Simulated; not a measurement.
# MnPtSi, a composed functional: a self-consistent calculation at fixed positions

Program: an electronic-structure code (development build), plane waves with its own PAW datasets. The cell is a known structure type with other elements put in, at an estimated volume. It was generated, and needn't be a real material.

## Input

Lengths are in Å, energies in eV and positions fractional. Keys for the starting density, mixing and convergence are left out.

```yaml
crystal:
  lattice:
    - [0.0, 2.87497, 2.87497]
    - [2.87497, 0.0, 2.87497]
    - [2.87497, 2.87497, 0.0]
  atoms:
    - { symbol: Mn, position: [0.25, 0.25, 0.25] }
    - { symbol: Pt, position: [0.5, 0.5, 0.5] }
    - { symbol: Si, position: [0.0, 0.0, 0.0] }
kpoints:
  mp_grid: { grid: [5, 5, 5], shift: [0.0, 0.0, 0.0] }
magnetization:
  spin_polarized: false
scf:
  occupations: { method: fermi_dirac }
  lower_state_search: "off"
hamiltonian:
  pseudopotentials: { kind: paw }
  xc: { exchange: r2scan, correlation: pbe }
basis:
  ecutwfc: 500
```

## Result

- Free energy: -17076.6895 eV per cell, -5692.2298 eV per atom (its zero depends on the PAW datasets)
- Energy extrapolated to zero smearing: -17076.6138 eV per cell
- Valence electrons: 37
- k-points at the start of the run: 10
- Spin: not polarised

Electrons near each atom are the smooth valence density's integral over a sphere (radii in Å: Mn 1.40, Pt 1.40, Si 1.40). The spheres may overlap, only waves up to 11 Å⁻¹ are summed, and the values aren't ionic charges.

| Atom | Electrons |
|---|---|
| Mn 1 | 15.03 |
| Pt 2 | 17.06 |
| Si 3 | 3.39 |

Long-wave Fourier components of the smooth valence density, as the integral over the cell of the density times exp(-iG·r), in electrons:

| h k l | d, Å | Re | Im |
|---|---|---|---|
| 0 0 1 | 3.320 | -10.5 | -11.0 |
| 0 1 0 | 3.320 | -10.5 | -11.0 |
| 1 0 0 | 3.320 | -10.5 | -11.0 |
| 1 1 1 | 3.320 | -10.5 | 11.0 |
| 0 1 1 | 2.875 | 1.16 | 0.00 |
| 1 0 1 | 2.875 | 1.16 | 0.00 |
| 1 1 0 | 2.875 | 1.16 | 0.00 |
| 0 1 -1 | 2.033 | 14.1 | 0.00 |
| 1 0 -1 | 2.033 | 14.1 | 0.00 |
| 1 1 2 | 2.033 | 14.1 | 0.00 |
| 1 2 1 | 2.033 | 14.1 | 0.00 |
| 1 -1 0 | 2.033 | 14.1 | 0.00 |
| 2 1 1 | 2.033 | 14.1 | 0.00 |
| 0 1 2 | 1.734 | -4.99 | 6.24 |

This state isn't known to be the ground state. Spin polarisation was switched off, and a magnetic state may lie much lower.
